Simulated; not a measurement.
# NaCsBr3Cl, r2SCAN: a self-consistent calculation at fixed positions

Program: an electronic-structure code (development build), plane waves with its own PAW datasets. The cell is a crystal's, with a point defect. It was generated, and needn't be a real material.

## Input

Lengths are in Å, energies in eV and positions fractional. Keys for the starting density, mixing and convergence are left out.

```yaml
crystal:
  lattice:
    - [5.79911, -0.022844, -0.011922]
    - [-0.022844, 5.822068, 0.01238]
    - [-0.011922, 0.01238, 5.830251]
  atoms:
    - { symbol: Na, position: [0.51181, 0.498507, 0.489251] }
    - { symbol: Cs, position: [0.998044, 0.001436, 0.000484] }
    - { symbol: Br, position: [0.007318, 0.493571, 0.509627] }
    - { symbol: Br, position: [0.503463, 0.993975, 0.504105] }
    - { symbol: Br, position: [0.505525, 0.499076, 0.00954] }
    - { symbol: Cl, position: [0.80219, 0.474743, 0.175896] }
kpoints:
  mp_grid: { grid: [3, 3, 3], shift: [0.0, 0.0, 0.5] }
magnetization:
  spin_polarized: false
scf:
  occupations: { method: cold, width: 0.0681 }
  lower_state_search: "off"
hamiltonian:
  pseudopotentials: { kind: paw }
  xc: r2scan
basis:
  ecutwfc: 500
```

## Result

- Free energy: -16641.8633 eV per cell, -2773.6439 eV per atom (its zero depends on the PAW datasets)
- Energy extrapolated to zero smearing: -16641.8633 eV per cell
- Valence electrons: 46
- k-points at the start of the run: 14
- Spin: not polarised

Electrons near each atom are the smooth valence density's integral over a sphere (radii in Å: Na 1.40, Cs 1.40, Br 1.40, Cl 1.28). The spheres may overlap, only waves up to 11 Å⁻¹ are summed, and the values aren't ionic charges.

| Atom | Electrons |
|---|---|
| Na 1 | 8.34 |
| Cs 2 | 6.68 |
| Br 3 | 6.22 |
| Br 4 | 6.10 |
| Br 5 | 6.47 |
| Cl 6 | 6.63 |

Long-wave Fourier components of the smooth valence density, as its integral over the cell times exp(-iG·r), in electrons:

| h k l | d, Å | Re | Im |
|---|---|---|---|
| 0 0 1 | 5.830 | -4.97 | -5.53 |
| 0 1 0 | 5.822 | -12.6 | -1.09 |
| 1 0 0 | 5.799 | -5.39 | 6.16 |
| 0 1 1 | 4.128 | 4.99 | 4.46 |
| 1 -1 0 | 4.125 | 5.34 | -4.25 |
| 1 0 -1 | 4.120 | 4.51 | 2.26 |
| 0 1 -1 | 4.111 | 6.30 | -5.11 |
| 1 0 1 | 4.103 | 12.6 | 1.34 |
| 1 1 0 | 4.093 | 6.72 | -5.31 |
| 1 -1 -1 | 3.377 | 9.59 | -2.24 |
| 1 -1 1 | 3.358 | 3.11 | -0.91 |
| 1 1 1 | 3.350 | 3.29 | -1.79 |
| 1 1 -1 | 3.349 | 10.2 | -0.94 |
| 0 0 2 | 2.915 | 15.4 | -2.65 |

This state isn't known to be the ground state.
